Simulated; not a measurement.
# K2Sn2Sb2, revPBE with spin-orbit coupling: a self-consistent calculation at fixed positions

Program: an electronic-structure code (development build), plane waves with its own PAW datasets. The cell is a known structure type with other elements put in, then strained and with its atoms displaced. It was generated, and needn't be a real material.

## Input

Lengths are in Å, energies in eV and positions fractional. Keys for the starting density, mixing and convergence are left out.

```yaml
crystal:
  lattice:
    - [4.858971, 0.010033, -0.011225]
    - [-2.420797, 4.208873, -0.006238]
    - [-0.025962, -0.031647, 11.249006]
  atoms:
    - { symbol: K, position: [0.995729, 0.998339, 0.997204] }
    - { symbol: K, position: [0.021457, 0.003035, 0.500542] }
    - { symbol: Sn, position: [0.32537, 0.662315, 0.752888] }
    - { symbol: Sn, position: [0.658134, 0.342874, 0.247687] }
    - { symbol: Sb, position: [0.337731, 0.646181, 0.247904] }
    - { symbol: Sb, position: [0.65546, 0.328442, 0.751934] }
kpoints:
  mp_grid: { grid: [4, 4, 2], shift: [0.5, 0.0, 0.5] }
magnetization:
  noncollinear: true
  spin_orbit: true
scf:
  occupations: { method: fermi_dirac }
hamiltonian:
  pseudopotentials: { kind: paw_fr }
  xc: revpbe
basis:
  ecutwfc: 420
```

## Result

- Free energy: -28133.2088 eV per cell, -4688.8681 eV per atom (its zero depends on the PAW datasets)
- Energy extrapolated to zero smearing: -28133.1234 eV per cell
- Valence electrons: 76
- k-points at the start of the run: 16
- Spin: spinor wavefunctions, with every site's spin moment under 0.01 μB

Electrons near each atom are the smooth valence density's integral over a sphere (radii in Å: K 1.40, Sn 1.40, Sb 1.40). The spheres may overlap, only waves up to 11 Å⁻¹ are summed, and the values aren't ionic charges.

| Atom | Electrons |
|---|---|
| K 1 | 7.81 |
| K 2 | 7.81 |
| Sn 3 | 12.29 |
| Sn 4 | 12.31 |
| Sb 5 | 13.18 |
| Sb 6 | 13.16 |

Long-wave Fourier components of the smooth valence density, as its integral over the cell times exp(-iG·r), in electrons:

| h k l | d, Å | Re | Im |
|---|---|---|---|
| 0 0 1 | 11.249 | 0.80 | 0.18 |
| 0 0 2 | 5.624 | -34.2 | 0.27 |
| 1 0 0 | 4.217 | -9.82 | -1.49 |
| 0 1 0 | 4.214 | -10.5 | -0.84 |
| 1 -1 0 | 4.202 | -6.00 | -0.74 |
| 1 0 -1 | 3.957 | 0.69 | 0.32 |
| 0 1 -1 | 3.953 | -1.63 | -1.65 |
| 1 0 1 | 3.940 | -1.20 | 1.57 |
| 0 1 1 | 3.939 | 0.98 | 2.07 |
| 1 -1 -1 | 3.938 | -2.23 | 3.09 |
| 1 -1 1 | 3.935 | 1.79 | -1.38 |
| 0 0 3 | 3.750 | -1.72 | 0.39 |
| 1 0 -2 | 3.385 | 30.5 | -0.06 |
| 0 1 -2 | 3.381 | 31.3 | 0.47 |

This state isn't known to be the ground state.
